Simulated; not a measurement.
# Dy2, PBE: a self-consistent calculation at fixed positions

Program: an electronic-structure code (development build), plane waves with its own PAW datasets. The system is an isolated atom, molecule or cluster in a periodic box.

## Input

Lengths are in Å, energies in eV and positions fractional. Keys for the starting density, mixing and convergence are left out.

```yaml
crystal:
  lattice:
    - [9.49038, 0.0, 0.0]
    - [0.0, 9.375363, 0.0]
    - [0.0, 0.0, 11.896146]
  atoms:
    - { symbol: Dy, position: [0.448118, 0.409075, 0.468823] }
    - { symbol: Dy, position: [0.566568, 0.572818, 0.205581] }
kpoints:
  mp_grid: { grid: [1, 1, 1], shift: [0.0, 0.0, 0.0] }
magnetization:
  spin_polarized: false
scf:
  occupations: { method: fermi_dirac }
  lower_state_search: "off"
hamiltonian:
  pseudopotentials: { kind: paw }
  xc: pbe
basis:
  ecutwfc: 420
```

## Result

- Free energy: -21199.6803 eV per cell, -10599.8402 eV per atom (its zero depends on the PAW datasets)
- Energy extrapolated to zero smearing: -21198.8288 eV per cell
- Valence electrons: 40
- k-points at the start of the run: 1
- Spin: not polarised

Electrons near each atom are the smooth valence density's integral over a sphere (radii in Å: Dy 1.40). The spheres may overlap, only waves up to 11 Å⁻¹ are summed, and the values aren't ionic charges.

| Atom | Electrons |
|---|---|
| Dy 1 | 17.81 |
| Dy 2 | 17.80 |

Long-wave Fourier components of the smooth valence density, as its integral over the cell times exp(-iG·r), in electrons:

| h k l | d, Å | Re | Im |
|---|---|---|---|
| 0 0 1 | 11.896 | -13.5 | -22.1 |
| 1 0 0 | 9.490 | -34.9 | 1.61 |
| 0 1 0 | 9.375 | -32.5 | -1.85 |
| 1 0 1 | 7.419 | 18.2 | 26.9 |
| 1 0 -1 | 7.419 | 6.31 | -11.5 |
| 0 1 1 | 7.364 | 16.2 | 30.3 |
| 0 1 -1 | 7.364 | 4.67 | -6.75 |
| 1 1 0 | 6.670 | 22.4 | 0.24 |
| 1 -1 0 | 6.670 | 34.8 | -3.60 |
| 0 0 2 | 5.948 | 1.30 | -2.53 |
| 1 1 1 | 5.818 | -17.5 | -29.4 |
| 1 1 -1 | 5.818 | 2.52 | -4.04 |
| 1 -1 1 | 5.818 | -11.8 | -15.4 |
| 1 -1 -1 | 5.818 | -11.4 | 24.0 |

This state isn't known to be the ground state.
